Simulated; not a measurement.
# S4Nb2Mn2, a composed functional: a self-consistent calculation at fixed positions

Program: an electronic-structure code (development build), plane waves with its own PAW datasets. The cell is a known structure type with other elements put in, at an estimated volume. It was generated, and needn't be a real material.

## Input

Lengths are in Å, energies in eV and positions fractional. Keys for the starting density, mixing and convergence are left out.

```yaml
crystal:
  lattice:
    - [3.16875801, 0.0, 0.0]
    - [-1.584379, 2.74422638, 0.0]
    - [0.0, 0.0, 16.55876222]
  atoms:
    - { symbol: S, position: [0.0, 0.0, 0.16] }
    - { symbol: S, position: [0.0, 0.0, 0.66] }
    - { symbol: S, position: [0.0, 0.0, 0.34] }
    - { symbol: S, position: [0.0, 0.0, 0.84] }
    - { symbol: Nb, position: [0.3333, 0.6667, 0.25] }
    - { symbol: Nb, position: [0.6666, 0.3333, 0.75] }
    - { symbol: Mn, position: [0.0, 0.0, 0.0] }
    - { symbol: Mn, position: [0.0, 0.0, 0.5] }
kpoints:
  mp_grid: { grid: [7, 7, 1], shift: [0.0, 0.0, 0.5] }
magnetization:
  spin_polarized: false
scf:
  occupations: { method: fermi_dirac }
  lower_state_search: "off"
hamiltonian:
  pseudopotentials: { kind: paw }
  xc: { exchange: { b88: 0.9, pbe: 0.1 }, correlation: lda }
basis:
  ecutwfc: 420
```

## Result

- Free energy: -20772.3865 eV per cell, -2596.5483 eV per atom (its zero depends on the PAW datasets)
- Energy extrapolated to zero smearing: -20772.1444 eV per cell
- Valence electrons: 80
- k-points at the start of the run: 16
- Spin: not polarised

Electrons near each atom are the smooth valence density's integral over a sphere (radii in Å: S 1.32, Nb 1.40, Mn 1.40). The spheres may overlap, only waves up to 11 Å⁻¹ are summed, and the values aren't ionic charges.

| Atom | Electrons |
|---|---|
| S 1 | 5.73 |
| S 2 | 5.73 |
| S 3 | 5.73 |
| S 4 | 5.73 |
| Nb 5 | 12.00 |
| Nb 6 | 12.00 |
| Mn 7 | 13.89 |
| Mn 8 | 13.89 |

Long-wave Fourier components of the smooth valence density, as its integral over the cell times exp(-iG·r), in electrons:

| h k l | d, Å | Re | Im |
|---|---|---|---|
| 0 0 2 | 8.279 | -4.42 | 0.00 |
| 0 0 4 | 4.140 | 32.3 | 0.00 |
| 0 0 6 | 2.760 | 16.4 | 0.00 |
| 0 1 0 | 2.744 | 22.4 | 0.00 |
| 1 0 0 | 2.744 | 22.4 | 0.00 |
| 1 -1 0 | 2.744 | 22.4 | 0.00 |
| 0 1 1 | 2.707 | 10.6 | 0.00 |
| 0 1 -1 | 2.707 | -10.6 | 0.00 |
| 1 0 1 | 2.707 | -10.6 | 0.00 |
| 1 0 -1 | 2.707 | 10.6 | 0.00 |
| 1 -1 1 | 2.707 | 10.6 | 0.00 |
| 1 -1 -1 | 2.707 | -10.6 | 0.00 |
| 0 1 2 | 2.605 | 21.1 | 0.00 |
| 0 1 -2 | 2.605 | 21.1 | 0.00 |

This state isn't known to be the ground state.
